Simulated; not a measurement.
# PdCl2, HSE06: a self-consistent calculation at fixed positions

Program: an electronic-structure code (development build), plane waves with its own PAW datasets. The cell is a known structure type with other elements put in, then strained and with its atoms displaced. It was generated, and needn't be a real material.

## Input

Lengths are in Å, energies in eV and positions fractional. Keys for the starting density, mixing and convergence are left out.

```yaml
crystal:
  lattice:
    - [1.192186, -3.503409, -0.0228]
    - [0.011154, 1.892713, -3.0557]
    - [6.43393, -0.231899, -0.164677]
  atoms:
    - { symbol: Pd, position: [0.99378, 0.968389, 0.033655], spin: 1.0 }
    - { symbol: Cl, position: [0.467729, 0.761073, 0.743091], spin: 0.0 }
    - { symbol: Cl, position: [0.459458, 0.201052, 0.240994], spin: 0.0 }
kpoints:
  mp_grid: { grid: [6, 6, 3], shift: [0, 0, 0] }
magnetization:
  spin_polarized: true
scf:
  occupations: { method: fermi_dirac }
hamiltonian:
  pseudopotentials: { kind: paw }
  xc: hse06
basis:
  ecutwfc: 420
```

## Result

- Free energy: -9136.6973 eV per cell, -3045.5658 eV per atom (its zero depends on the PAW datasets)
- Energy extrapolated to zero smearing: -9136.6973 eV per cell
- Valence electrons: 32
- k-points at the start of the run: 56
- Spin: collinear
- Total spin moment of the cell: about 2.0 μB

Electrons near each atom are the smooth valence density's integral over a sphere (radii in Å: Pd 1.40, Cl 1.28). The spheres may overlap, only waves up to 11 Å⁻¹ are summed, and the values aren't ionic charges. The spin moments are the program's own, from other spheres that don't overlap.

| Atom | Electrons | Spin moment, μB |
|---|---|---|
| Pd 1 | 17.00 | 1.26 |
| Cl 2 | 6.17 | 0.27 |
| Cl 3 | 6.28 | 0.29 |

Long-wave Fourier components of the smooth valence density, as its integral over the cell times exp(-iG·r), in electrons:

| h k l | d, Å | Re | Im |
|---|---|---|---|
| 0 0 1 | 5.867 | 15.4 | -3.21 |
| 1 0 1 | 3.207 | 11.7 | -2.14 |
| 1 -1 0 | 3.080 | 10.4 | -1.98 |
| 0 1 0 | 3.050 | 12.8 | 2.47 |
| 1 -1 1 | 2.996 | 3.93 | -5.32 |
| 0 1 1 | 2.993 | 4.81 | -1.30 |
| 1 0 0 | 2.935 | 4.79 | -1.11 |
| 0 0 2 | 2.933 | 3.64 | -5.37 |
| 1 0 2 | 2.707 | 15.4 | -2.13 |
| 1 -1 -1 | 2.520 | 14.9 | 0.84 |
| 0 1 -1 | 2.489 | 13.9 | 4.27 |
| 0 1 2 | 2.398 | 8.19 | -2.33 |
| 1 -1 2 | 2.386 | 8.39 | -5.05 |
| 1 0 -1 | 2.276 | 8.57 | 2.19 |

This state isn't known to be the ground state.
